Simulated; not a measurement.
# Cr2F6, r2SCAN with spin-orbit coupling: a self-consistent calculation at fixed positions

Program: an electronic-structure code (development build), plane waves with its own PAW datasets. The cell matches entry 2102652 of the Crystallography Open Database, at 1.038 times its volume per atom.

## Input

Lengths are in Å, energies in eV and positions fractional. Keys for the starting density, mixing and convergence are left out.

```yaml
crystal:
  lattice:
    - [2.524572, 4.372684, 0.0]
    - [-2.524572, 4.372684, 0.0]
    - [0.0, -2.915123, 4.460244]
  atoms:
    - { symbol: Cr, position: [0.0, 0.0, 0.0], spin: 3, spin_axis: [0.0, -0.54709, 0.83707] }
    - { symbol: Cr, position: [0.5, 0.5, 0.5], spin: -3, spin_axis: [0.0, -0.54709, 0.83707] }
    - { symbol: F, position: [0.8653, 0.6347, 0.75] }
    - { symbol: F, position: [0.25, 0.8653, 0.75] }
    - { symbol: F, position: [0.6347, 0.25, 0.75] }
    - { symbol: F, position: [0.1347, 0.3653, 0.25] }
    - { symbol: F, position: [0.75, 0.1347, 0.25] }
    - { symbol: F, position: [0.3653, 0.75, 0.25] }
kpoints:
  mp_grid: { grid: [4, 4, 4], shift: [0.0, 0.0, 0.0] }
magnetization:
  noncollinear: true
  spin_orbit: true
scf:
  occupations: { method: fermi_dirac }
hamiltonian:
  pseudopotentials: { kind: paw_fr }
  xc: r2scan
basis:
  ecutwfc: 500
```

## Result

- Free energy: -11629.1037 eV per cell, -1453.6380 eV per atom (its zero depends on the PAW datasets)
- Energy extrapolated to zero smearing: -11629.1037 eV per cell
- Valence electrons: 70
- k-points at the start of the run: 24
- Spin: spinor wavefunctions
- Total spin moment of the cell: about (0.0, 0.0, 0.0) μB

Electrons near each atom are the smooth valence density's integral over a sphere (radii in Å: Cr 1.40, F 0.96). The spheres may overlap, only waves up to 11 Å⁻¹ are summed, and the values aren't ionic charges. The spin moments are the program's own, under a smooth weight round each atom that overlaps its neighbours', so an atom can show some of a neighbour's spin and they needn't add up to the total.

| Atom | Electrons | Spin moment (x, y, z), μB |
|---|---|---|
| Cr 1 | 14.01 | 0.00, -1.41, 2.16 |
| Cr 2 | 14.01 | 0.00, 1.41, -2.16 |
| F 3 | 6.77 | 0.00, 0.00, 0.00 |
| F 4 | 6.77 | 0.00, 0.00, 0.00 |
| F 5 | 6.77 | 0.00, 0.00, 0.00 |
| F 6 | 6.77 | 0.00, 0.00, 0.00 |
| F 7 | 6.77 | 0.00, 0.00, 0.00 |
| F 8 | 6.77 | 0.00, 0.00, 0.00 |

Long-wave Fourier components of the smooth valence density, as its integral over the cell times exp(-iG·r), in electrons:

| h k l | d, Å | Re | Im |
|---|---|---|---|
| 0 1 -1 | 3.660 | 26.2 | 0.00 |
| 1 0 -1 | 3.660 | 26.2 | 0.00 |
| 1 1 0 | 3.660 | 26.2 | 0.00 |
| 0 1 1 | 2.657 | 11.8 | 0.00 |
| 1 0 1 | 2.657 | 11.8 | 0.00 |
| 1 1 -2 | 2.657 | 11.8 | 0.00 |
| 1 -1 0 | 2.525 | 2.78 | 0.00 |
| 1 2 -1 | 2.525 | 2.78 | 0.00 |
| 2 1 -1 | 2.525 | 2.78 | 0.00 |
| 0 0 2 | 2.230 | -12.0 | 0.00 |
| 1 -1 1 | 2.197 | 20.4 | 0.00 |
| 1 -1 -1 | 2.197 | -20.4 | 0.00 |
| 1 2 -2 | 2.197 | -20.4 | 0.00 |
| 2 1 -2 | 2.197 | 20.4 | 0.00 |

This state isn't known to be the ground state.
